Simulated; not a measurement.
# TaO4BrHg2, r2SCAN: a self-consistent calculation at fixed positions

Program: an electronic-structure code (development build), plane waves with its own PAW datasets. The cell is a known structure type with other elements put in, at an estimated volume, with no exact symmetry. It was generated, and needn't be a real material.

## Input

Lengths are in Å, energies in eV and positions fractional. Keys for the starting density, mixing and convergence are left out.

```yaml
crystal:
  lattice:
    - [3.6946174, 0.00022949, -0.00020634]
    - [0.00022949, 3.69670493, 0.00029592]
    - [-0.00048615, 0.00069953, 8.7125075]
  atoms:
    - { symbol: Ta, position: [0.014369, 0.02706, 0.002982] }
    - { symbol: O, position: [0.494293, 0.973779, 0.838284] }
    - { symbol: O, position: [0.006102, 0.489703, 0.858678] }
    - { symbol: O, position: [0.455451, 0.9878, 0.157803] }
    - { symbol: O, position: [0.009847, 0.516874, 0.136734] }
    - { symbol: Br, position: [0.995685, 0.01211, 0.506787] }
    - { symbol: Hg, position: [0.480443, 0.473083, 0.742797] }
    - { symbol: Hg, position: [0.481658, 0.456709, 0.271994] }
kpoints:
  mp_grid: { grid: [5, 5, 2], shift: [0.5, 0.0, 0.0] }
magnetization:
  spin_polarized: false
scf:
  occupations: { method: fermi_dirac }
  lower_state_search: "off"
hamiltonian:
  pseudopotentials: { kind: paw }
  xc: r2scan
basis:
  ecutwfc: 500
```

## Result

- Free energy: -42663.6118 eV per cell, -5332.9515 eV per atom (its zero depends on the PAW datasets)
- Energy extrapolated to zero smearing: -42663.6004 eV per cell
- Valence electrons: 84
- k-points at the start of the run: 26
- Spin: not polarised

Electrons near each atom are the smooth valence density's integral over a sphere (radii in Å: Ta 1.40, O 0.95, Br 1.40, Hg 1.40). The spheres may overlap, only waves up to 11 Å⁻¹ are summed, and the values aren't ionic charges.

| Atom | Electrons |
|---|---|
| Ta 1 | 10.84 |
| O 2 | 5.76 |
| O 3 | 5.78 |
| O 4 | 5.76 |
| O 5 | 5.75 |
| Br 6 | 6.04 |
| Hg 7 | 18.95 |
| Hg 8 | 18.74 |

Long-wave Fourier components of the smooth valence density, as its integral over the cell times exp(-iG·r), in electrons:

| h k l | d, Å | Re | Im |
|---|---|---|---|
| 0 0 1 | 8.713 | 15.6 | 0.41 |
| 0 0 2 | 4.356 | -23.5 | 1.96 |
| 0 1 0 | 3.697 | -16.7 | -6.53 |
| 1 0 0 | 3.695 | -16.7 | -6.08 |
| 0 1 1 | 3.403 | 3.87 | -0.05 |
| 0 1 -1 | 3.403 | 6.01 | 0.91 |
| 1 0 -1 | 3.402 | 8.23 | -1.39 |
| 1 0 1 | 3.401 | 6.31 | -1.81 |
| 0 0 3 | 2.904 | -6.31 | -1.59 |
| 0 1 2 | 2.819 | 30.0 | 0.85 |
| 0 1 -2 | 2.818 | 27.8 | 5.99 |
| 1 0 -2 | 2.818 | 34.4 | 5.55 |
| 1 0 2 | 2.817 | 32.7 | 0.21 |
| 1 1 0 | 2.613 | 12.1 | 4.12 |

This state isn't known to be the ground state.
